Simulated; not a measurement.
# Se8Ga2Sc3Sm, a composed functional: a self-consistent calculation at fixed positions

Program: an electronic-structure code (development build), plane waves with its own PAW datasets. The cell is a slab in vacuum. It was generated, and needn't be a real material.

## Input

Lengths are in Å, energies in eV and positions fractional. Keys for the starting density, mixing and convergence are left out.

```yaml
crystal:
  lattice:
    - [8.089227, 0.0, 0.0]
    - [0.000572, -6.562444, 0.0]
    - [0.0, 0.0, 23.21539978]
  atoms:
    - { symbol: Se, position: [0.876099, 0.756937, 0.63354237] }
    - { symbol: Se, position: [0.391291, 0.239045, 0.53145781] }
    - { symbol: Se, position: [0.614576, 0.220799, 0.37148429] }
    - { symbol: Se, position: [0.149191, 0.22383, 0.36613628] }
    - { symbol: Se, position: [0.87095, 0.212112, 0.53571376] }
    - { symbol: Se, position: [0.364005, 0.767322, 0.62559219] }
    - { symbol: Se, position: [0.621567, 0.728877, 0.47950928] }
    - { symbol: Se, position: [0.158319, 0.768106, 0.47956219] }
    - { symbol: Ga, position: [0.888112, 0.372656, 0.63386373] }
    - { symbol: Ga, position: [0.379982, 0.588314, 0.52234567] }
    - { symbol: Sc, position: [0.394869, 0.996777, 0.42767048] }
    - { symbol: Sc, position: [0.630631, 0.999579, 0.57350585] }
    - { symbol: Sc, position: [0.133502, 0.988682, 0.57587614] }
    - { symbol: Sm, position: [0.877768, 0.486683, 0.42147271] }
kpoints:
  mp_grid: { grid: [3, 3, 1], shift: [0.0, 0.0, 0.0] }
magnetization:
  spin_polarized: false
scf:
  occupations: { method: fermi_dirac }
hamiltonian:
  pseudopotentials: { kind: paw }
  xc: { exchange: r2scan, correlation: pbesol }
efield:
  axis: 3
  dipole_correction: true
basis:
  ecutwfc: 500
```

## Result

- Free energy: -66175.7662 eV per cell, -4726.8404 eV per atom (its zero depends on the PAW datasets)
- Energy extrapolated to zero smearing: -66175.6695 eV per cell
- Valence electrons: 203
- k-points at the start of the run: 5
- Spin: not polarised

Electrons near each atom are the smooth valence density's integral over a sphere (radii in Å: Se 1.40, Ga 1.40, Sc 1.40, Sm 1.40). The spheres may overlap, only waves up to 11 Å⁻¹ are summed, and the values aren't ionic charges.

| Atom | Electrons |
|---|---|
| Se 1 | 15.02 |
| Se 2 | 15.22 |
| Se 3 | 14.95 |
| Se 4 | 14.87 |
| Se 5 | 15.21 |
| Se 6 | 15.04 |
| Se 7 | 15.18 |
| Se 8 | 15.20 |
| Ga 9 | 11.76 |
| Ga 10 | 12.15 |
| Sc 11 | 9.26 |
| Sc 12 | 9.30 |
| Sc 13 | 9.29 |
| Sm 14 | 13.55 |

Long-wave Fourier components of the smooth valence density, as its integral over the cell times exp(-iG·r), in electrons:

| h k l | d, Å | Re | Im |
|---|---|---|---|
| 0 0 1 | 23.215 | -170 | 11.3 |
| 0 0 2 | 11.608 | 91.7 | -16.7 |
| 1 0 0 | 8.089 | -2.71 | -0.48 |
| 0 0 3 | 7.739 | -13.1 | 14.6 |
| 1 0 1 | 7.639 | 1.16 | 9.97 |
| 1 0 -1 | 7.639 | 11.4 | -4.47 |
| 1 0 2 | 6.637 | -9.29 | -16.2 |
| 1 0 -2 | 6.637 | -18.9 | 0.30 |
| 0 1 0 | 6.562 | 8.02 | -2.24 |
| 0 1 1 | 6.315 | -35.4 | 0.74 |
| 0 1 -1 | 6.315 | 21.5 | -3.04 |
| 0 0 4 | 5.804 | -26.6 | -8.43 |
| 0 1 2 | 5.713 | 37.0 | 2.43 |
| 0 1 -2 | 5.713 | -29.5 | 15.4 |

This state isn't known to be the ground state.
